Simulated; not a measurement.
# Ga3GdFe2, PBE: a self-consistent calculation at fixed positions

Program: an electronic-structure code (development build), plane waves with its own PAW datasets. The cell is a known structure type with other elements put in, then strained and with its atoms displaced. It was generated, and needn't be a real material.

## Input

Lengths are in Å, energies in eV and positions fractional. Keys for the starting density, mixing and convergence are left out.

```yaml
crystal:
  lattice:
    - [5.106456, -0.009922, -0.001023]
    - [-2.561821, 4.431898, 0.001228]
    - [-0.000803, 0.00065, 4.040124]
  atoms:
    - { symbol: Ga, position: [0.499995, 0.999799, 0.48568] }
    - { symbol: Ga, position: [0.508322, 0.511225, 0.510085] }
    - { symbol: Ga, position: [0.996851, 0.493069, 0.501598] }
    - { symbol: Gd, position: [0.010142, 0.008806, 0.006266] }
    - { symbol: Fe, position: [0.333262, 0.663564, 0.989693] }
    - { symbol: Fe, position: [0.666354, 0.335519, 0.992047] }
kpoints:
  mp_grid: { grid: [4, 4, 5], shift: [0.5, 0.5, 0.0] }
magnetization:
  spin_polarized: false
scf:
  occupations: { method: fermi_dirac }
  lower_state_search: "off"
hamiltonian:
  pseudopotentials: { kind: paw }
  xc: pbe
basis:
  ecutwfc: 420
```

## Result

- Free energy: -29636.5592 eV per cell, -4939.4265 eV per atom (its zero depends on the PAW datasets)
- Energy extrapolated to zero smearing: -29636.0992 eV per cell
- Valence electrons: 89
- k-points at the start of the run: 40
- Spin: not polarised

Electrons near each atom are the smooth valence density's integral over a sphere (radii in Å: Ga 1.40, Gd 1.40, Fe 1.40). The spheres may overlap, only waves up to 11 Å⁻¹ are summed, and the values aren't ionic charges.

| Atom | Electrons |
|---|---|
| Ga 1 | 12.53 |
| Ga 2 | 12.56 |
| Ga 3 | 12.56 |
| Gd 4 | 16.00 |
| Fe 5 | 15.90 |
| Fe 6 | 15.90 |

Long-wave Fourier components of the smooth valence density, as its integral over the cell times exp(-iG·r), in electrons:

| h k l | d, Å | Re | Im |
|---|---|---|---|
| 1 -1 0 | 4.431 | -10.4 | 0.38 |
| 0 1 0 | 4.427 | -11.2 | -0.49 |
| 1 0 0 | 4.416 | -10.8 | -0.11 |
| 0 0 1 | 4.040 | 8.22 | 0.84 |
| 1 -1 -1 | 2.986 | 8.65 | -0.72 |
| 0 1 1 | 2.985 | 7.60 | -3.46 |
| 1 -1 1 | 2.985 | 8.32 | -0.22 |
| 0 1 -1 | 2.984 | 8.01 | 1.70 |
| 1 0 -1 | 2.981 | 7.96 | -0.59 |
| 1 0 1 | 2.981 | 8.14 | -2.07 |
| 1 -2 0 | 2.559 | 21.4 | -0.95 |
| 2 -1 0 | 2.553 | 21.3 | -0.35 |
| 1 1 0 | 2.551 | 21.2 | -2.53 |
| 2 -2 0 | 2.216 | 20.2 | -0.19 |

This state isn't known to be the ground state.
